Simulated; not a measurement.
# B2La2N2Ni2, r2SCAN: a self-consistent calculation at fixed positions

Program: an electronic-structure code (development build), plane waves with its own PAW datasets. The cell is strained, with displaced atoms. It was generated, and needn't be a real material.

## Input

Lengths are in Å, energies in eV and positions fractional. Keys for the starting density, mixing and convergence are left out.

```yaml
crystal:
  lattice:
    - [3.69432, 0.021184, 0.010007]
    - [0.021184, 3.748568, 0.002883]
    - [0.020498, 0.005906, 7.682592]
  atoms:
    - { symbol: B, position: [0.73412, 0.764261, 0.431662] }
    - { symbol: B, position: [0.238506, 0.281852, 0.559637] }
    - { symbol: La, position: [0.246819, 0.246751, 0.160315] }
    - { symbol: La, position: [0.740578, 0.763092, 0.822179] }
    - { symbol: "N", position: [0.758223, 0.733106, 0.185148] }
    - { symbol: "N", position: [0.24494, 0.265115, 0.821299] }
    - { symbol: Ni, position: [0.758292, 0.23832, 0.502971] }
    - { symbol: Ni, position: [0.224607, 0.761276, 0.507444] }
kpoints:
  mp_grid: { grid: [5, 5, 3], shift: [0.5, 0.5, 0.0] }
magnetization:
  spin_polarized: false
scf:
  occupations: { method: fermi_dirac }
  lower_state_search: "off"
hamiltonian:
  pseudopotentials: { kind: paw }
  xc: r2scan
basis:
  ecutwfc: 500
```

## Result

- Free energy: -25307.5588 eV per cell, -3163.4448 eV per atom (its zero depends on the PAW datasets)
- Energy extrapolated to zero smearing: -25307.5172 eV per cell
- Valence electrons: 74
- k-points at the start of the run: 38
- Spin: not polarised

Electrons near each atom are the smooth valence density's integral over a sphere (radii in Å: B 1.15, La 1.40, N 1.02, Ni 1.38). The spheres may overlap, only waves up to 11 Å⁻¹ are summed, and the values aren't ionic charges.

| Atom | Electrons |
|---|---|
| B 1 | 3.20 |
| B 2 | 3.31 |
| La 3 | 8.29 |
| La 4 | 8.29 |
| N 5 | 4.75 |
| N 6 | 4.74 |
| Ni 7 | 18.69 |
| Ni 8 | 18.69 |

Long-wave Fourier components of the smooth valence density, as its integral over the cell times exp(-iG·r), in electrons:

| h k l | d, Å | Re | Im |
|---|---|---|---|
| 0 0 1 | 7.683 | -26.3 | 1.42 |
| 0 0 2 | 3.841 | 21.3 | -2.29 |
| 0 1 0 | 3.748 | 1.72 | 0.00 |
| 1 0 0 | 3.694 | 3.24 | 0.14 |
| 0 1 1 | 3.371 | -2.74 | -0.38 |
| 0 1 -1 | 3.367 | -1.31 | -0.80 |
| 1 0 1 | 3.336 | -2.78 | -0.92 |
| 1 0 -1 | 3.322 | -3.13 | -0.56 |
| 0 1 2 | 2.685 | 0.47 | -0.65 |
| 0 1 -2 | 2.681 | 3.46 | -1.19 |
| 1 0 2 | 2.670 | -0.25 | -1.30 |
| 1 0 -2 | 2.655 | 5.44 | -0.09 |
| 1 1 0 | 2.646 | 10.8 | 1.54 |
| 1 -1 0 | 2.616 | -10.7 | -0.43 |

This state isn't known to be the ground state.
